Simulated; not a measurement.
# LaAs, r2SCAN: a self-consistent calculation at fixed positions

Program: an electronic-structure code (development build), plane waves with its own PAW datasets. The cell is a known structure type with other elements put in, then strained and with its atoms displaced. It was generated, and needn't be a real material.

## Input

Lengths are in Å, energies in eV and positions fractional. Keys for the starting density, mixing and convergence are left out.

```yaml
crystal:
  lattice:
    - [0.093142, 3.068112, 3.199261]
    - [3.180326, 0.070879, 3.221524]
    - [3.07636, 2.986409, 0.174846]
  atoms:
    - { symbol: La, position: [0.001687, 0.943922, 0.966383] }
    - { symbol: As, position: [0.476101, 0.519515, 0.561138] }
kpoints:
  mp_grid: { grid: [5, 5, 5], shift: [0.5, 0.5, 0.0] }
magnetization:
  spin_polarized: false
scf:
  occupations: { method: fermi_dirac, width: 0.0387 }
  lower_state_search: "off"
hamiltonian:
  pseudopotentials: { kind: paw }
  xc: r2scan
basis:
  ecutwfc: 500
```

## Result

- Free energy: -11132.0263 eV per cell, -5566.0132 eV per atom (its zero depends on the PAW datasets)
- Energy extrapolated to zero smearing: -11132.0263 eV per cell
- Valence electrons: 26
- k-points at the start of the run: 63
- Spin: not polarised

Electrons near each atom are the smooth valence density's integral over a sphere (radii in Å: La 1.40, As 1.40). The spheres may overlap, only waves up to 11 Å⁻¹ are summed, and the values aren't ionic charges.

| Atom | Electrons |
|---|---|
| La 1 | 8.29 |
| As 2 | 14.38 |

Long-wave Fourier components of the smooth valence density, as its integral over the cell times exp(-iG·r), in electrons:

| h k l | d, Å | Re | Im |
|---|---|---|---|
| 1 1 1 | 3.665 | -6.22 | 6.86 |
| 0 1 0 | 3.554 | -6.37 | 3.17 |
| 1 0 0 | 3.526 | -6.01 | -1.73 |
| 0 0 1 | 3.401 | -5.44 | 5.16 |
| 1 1 0 | 3.115 | 14.5 | 1.69 |
| 0 1 1 | 3.077 | 12.5 | -2.88 |
| 1 0 1 | 2.989 | 13.8 | -1.60 |
| 1 2 1 | 2.262 | 8.42 | -2.02 |
| 2 1 1 | 2.213 | 9.42 | -0.57 |
| 1 -1 0 | 2.150 | 9.00 | 1.41 |
| 1 1 2 | 2.138 | 6.88 | -3.88 |
| 1 0 -1 | 2.123 | 8.16 | 3.47 |
| 0 1 -1 | 2.105 | 8.92 | 2.18 |
| 2 2 1 | 1.930 | -5.66 | 3.23 |

This state isn't known to be the ground state.
